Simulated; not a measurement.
# TiS2Li, PBE: a self-consistent calculation at fixed positions

Program: an electronic-structure code (development build), plane waves with its own PAW datasets. The cell is strained, with displaced atoms. It was generated, and needn't be a real material.

## Input

Lengths are in Å, energies in eV and positions fractional. Keys for the starting density, mixing and convergence are left out.

```yaml
crystal:
  lattice:
    - [1.668289, 2.819145, -0.060086]
    - [-1.765782, 2.875432, -0.003081]
    - [-0.101979, -0.065241, 6.360195]
  atoms:
    - { symbol: Ti, position: [0.953328, 0.995175, 0.994063], spin: 1, spin_axis: [1.0, 0.0, 0.0] }
    - { symbol: S, position: [0.359423, 0.354319, 0.236415] }
    - { symbol: S, position: [0.651324, 0.676372, 0.762852] }
    - { symbol: Li, position: [0.016772, 0.97874, 0.493323] }
kpoints:
  mp_grid: { grid: [6, 6, 3], shift: [0.0, 0.5, 0.0] }
magnetization:
  noncollinear: true
  spin_orbit: false
  spin_spiral: { q: [0.0, 0.0, 0.0] }
scf:
  occupations: { method: fermi_dirac }
hamiltonian:
  pseudopotentials: { kind: paw }
  xc: pbe
basis:
  ecutwfc: 420
```

## Result

- Free energy: -4514.0086 eV per cell, -1128.5022 eV per atom (its zero depends on the PAW datasets)
- Energy extrapolated to zero smearing: -4513.9759 eV per cell
- Valence electrons: 27
- k-points at the start of the run: 54
- Spin: spinor wavefunctions, with every site's spin moment under 0.01 μB

Electrons near each atom are the smooth valence density's integral over a sphere (radii in Å: Ti 1.40, S 1.32, Li 1.40). The spheres may overlap, only waves up to 11 Å⁻¹ are summed, and the values aren't ionic charges.

| Atom | Electrons |
|---|---|
| Ti 1 | 11.14 |
| S 2 | 5.48 |
| S 3 | 5.52 |
| Li 4 | 2.84 |

Long-wave Fourier components of the smooth valence density, as its integral over the cell times exp(-iG·r), in electrons:

| h k l | d, Å | Re | Im |
|---|---|---|---|
| 0 0 1 | 6.356 | 8.75 | 0.28 |
| 0 0 2 | 3.178 | 3.64 | 0.71 |
| 0 1 0 | 2.984 | 6.32 | 0.75 |
| 1 0 0 | 2.895 | 5.53 | 1.97 |
| 1 1 0 | 2.846 | 6.74 | 2.52 |
| 0 1 1 | 2.719 | 1.04 | 0.53 |
| 0 1 -1 | 2.683 | 8.30 | -0.55 |
| 1 0 -1 | 2.675 | 7.81 | 1.84 |
| 1 1 -1 | 2.619 | 0.62 | 2.41 |
| 1 0 1 | 2.597 | 1.03 | 2.33 |
| 1 1 1 | 2.576 | 7.72 | 1.69 |
| 0 1 2 | 2.194 | 7.72 | 0.82 |
| 1 0 -2 | 2.183 | 8.47 | 0.77 |
| 0 1 -2 | 2.157 | 8.29 | -0.32 |

This state isn't known to be the ground state.
